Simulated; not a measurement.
# F6MoNa, PBE with spin-orbit coupling: a self-consistent calculation at fixed positions

Program: an electronic-structure code (development build), plane waves with its own PAW datasets. The cell is strained, with displaced atoms. It was generated, and needn't be a real material.

## Input

Lengths are in Å, energies in eV and positions fractional. Keys for the starting density, mixing and convergence are left out.

```yaml
crystal:
  lattice:
    - [-0.063335, 4.105667, 4.159011]
    - [4.093013, -0.082341, 4.178017]
    - [4.047942, 4.079602, -0.037271]
  atoms:
    - { symbol: F, position: [0.788658, 0.214015, 0.209134] }
    - { symbol: F, position: [0.208367, 0.787896, 0.207139] }
    - { symbol: F, position: [0.213696, 0.788036, 0.789607] }
    - { symbol: F, position: [0.783512, 0.214159, 0.787186] }
    - { symbol: F, position: [0.209823, 0.209682, 0.790578] }
    - { symbol: F, position: [0.789069, 0.785996, 0.213176] }
    - { symbol: Mo, position: [0.003072, 0.996441, 0.997925], spin: 2, spin_axis: [0.70433, 0.70984, -0.00649] }
    - { symbol: Na, position: [0.498271, 0.498941, 0.500662] }
kpoints:
  mp_grid: { grid: [4, 4, 4], shift: [0.5, 0.0, 0.0] }
magnetization:
  noncollinear: true
  spin_orbit: true
scf:
  occupations: { method: fermi_dirac }
hamiltonian:
  pseudopotentials: { kind: paw_fr }
  xc: pbe
basis:
  ecutwfc: 420
```

## Result

- Free energy: -11295.8314 eV per cell, -1411.9789 eV per atom (its zero depends on the PAW datasets)
- Energy extrapolated to zero smearing: -11295.7484 eV per cell
- Valence electrons: 65
- k-points at the start of the run: 64
- Spin: spinor wavefunctions
- Total spin moment of the cell: about (-0.3, 0.6, -0.7) μB

Electrons near each atom are the smooth valence density's integral over a sphere (radii in Å: F 0.96, Mo 1.40, Na 1.40). The spheres may overlap, only waves up to 11 Å⁻¹ are summed, and the values aren't ionic charges. The spin moments are the program's own, under a smooth weight round each atom that overlaps its neighbours', so an atom can show some of a neighbour's spin and they needn't add up to the total.

| Atom | Electrons | Spin moment (x, y, z), μB |
|---|---|---|
| F 1 | 6.84 | -0.03, 0.06, -0.07 |
| F 2 | 6.88 | -0.04, 0.07, -0.09 |
| F 3 | 6.88 | -0.04, 0.07, -0.08 |
| F 4 | 6.82 | -0.04, 0.06, -0.08 |
| F 5 | 6.84 | -0.04, 0.08, -0.09 |
| F 6 | 6.82 | -0.04, 0.07, -0.09 |
| Mo 7 | 15.97 | -0.21, 0.39, -0.47 |
| Na 8 | 8.23 | 0.00, 0.00, 0.00 |

Long-wave Fourier components of the smooth valence density, as the integral over the cell of the density times exp(-iG·r), in electrons:

| h k l | d, Å | Re | Im |
|---|---|---|---|
| 0 1 0 | 4.838 | 11.7 | 0.14 |
| 1 0 0 | 4.809 | 11.9 | -0.15 |
| 0 0 1 | 4.767 | 12.2 | 0.20 |
| 1 1 1 | 4.710 | 12.2 | 0.18 |
| 1 1 0 | 4.187 | 30.9 | 0.04 |
| 1 0 1 | 4.132 | 30.8 | -0.63 |
| 0 1 1 | 4.101 | 30.7 | 0.54 |
| 0 1 -1 | 2.961 | 5.63 | 0.02 |
| 1 -1 0 | 2.950 | 5.50 | -0.69 |
| 1 0 -1 | 2.937 | 5.67 | -0.09 |
| 1 2 1 | 2.923 | 5.57 | 0.72 |
| 2 1 1 | 2.921 | 5.67 | -0.73 |
| 1 1 2 | 2.873 | 5.71 | -0.26 |
| 1 2 0 | 2.529 | -2.02 | -0.21 |

This state isn't known to be the ground state.
